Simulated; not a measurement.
# Cl6Ir2, PBE: a self-consistent calculation at fixed positions

Program: an electronic-structure code (development build), plane waves with its own PAW datasets. The cell is a known structure type with other elements put in, then strained and with its atoms displaced. It was generated, and needn't be a real material.

## Input

Lengths are in Å, energies in eV and positions fractional. Keys for the starting density, mixing and convergence are left out.

```yaml
crystal:
  lattice:
    - [6.205168, 0.046471, 0.022873]
    - [3.062088, -5.258561, 0.001064]
    - [1.980289, 0.003648, -5.845259]
  atoms:
    - { symbol: Cl, position: [0.357482, 0.680777, 0.235147] }
    - { symbol: Cl, position: [0.952341, 0.635871, 0.772455] }
    - { symbol: Cl, position: [0.566901, 0.373408, 0.789831] }
    - { symbol: Cl, position: [0.993894, 0.38192, 0.191994] }
    - { symbol: Ir, position: [0.210592, 0.680594, 0.921103] }
    - { symbol: Ir, position: [0.819141, 0.318508, 0.960584] }
    - { symbol: Cl, position: [0.296751, 0.960587, 0.722446] }
    - { symbol: Cl, position: [0.831086, 0.967053, 0.24005] }
kpoints:
  mp_grid: { grid: [4, 4, 3], shift: [0.5, 0.0, 0.0] }
magnetization:
  spin_polarized: false
scf:
  occupations: { method: fermi_dirac }
  lower_state_search: "off"
hamiltonian:
  pseudopotentials: { kind: paw }
  xc: pbe
basis:
  ecutwfc: 420
```

## Result

- Free energy: -30346.4986 eV per cell, -3793.3123 eV per atom (its zero depends on the PAW datasets)
- Energy extrapolated to zero smearing: -30346.3991 eV per cell
- Valence electrons: 76
- k-points at the start of the run: 24
- Spin: not polarised

Electrons near each atom are the smooth valence density's integral over a sphere (radii in Å: Cl 1.28, Ir 1.40). The spheres may overlap, only waves up to 11 Å⁻¹ are summed, and the values aren't ionic charges.

| Atom | Electrons |
|---|---|
| Cl 1 | 6.16 |
| Cl 2 | 6.36 |
| Cl 3 | 6.92 |
| Cl 4 | 6.31 |
| Ir 5 | 16.45 |
| Ir 6 | 16.21 |
| Cl 7 | 6.36 |
| Cl 8 | 6.17 |

Long-wave Fourier components of the smooth valence density, as its integral over the cell times exp(-iG·r), in electrons:

| h k l | d, Å | Re | Im |
|---|---|---|---|
| 0 0 1 | 5.853 | 30.9 | 10.3 |
| 0 1 0 | 5.281 | -14.8 | 3.97 |
| 1 0 0 | 5.175 | 12.6 | -1.55 |
| 1 1 0 | 5.106 | 22.8 | -2.35 |
| 1 0 1 | 4.553 | 14.7 | -0.37 |
| 1 1 1 | 4.518 | 16.3 | 2.12 |
| 0 1 1 | 3.928 | -14.2 | -7.01 |
| 0 1 -1 | 3.913 | -10.7 | 2.58 |
| 1 0 -1 | 3.433 | 3.72 | 3.27 |
| 1 1 -1 | 3.408 | 14.9 | -5.08 |
| 2 1 1 | 3.045 | 12.3 | -0.11 |
| 1 -1 0 | 3.042 | -23.8 | 0.52 |
| 1 2 0 | 3.001 | -18.7 | 1.84 |
| 2 1 0 | 2.942 | 0.05 | -3.21 |

This state isn't known to be the ground state.
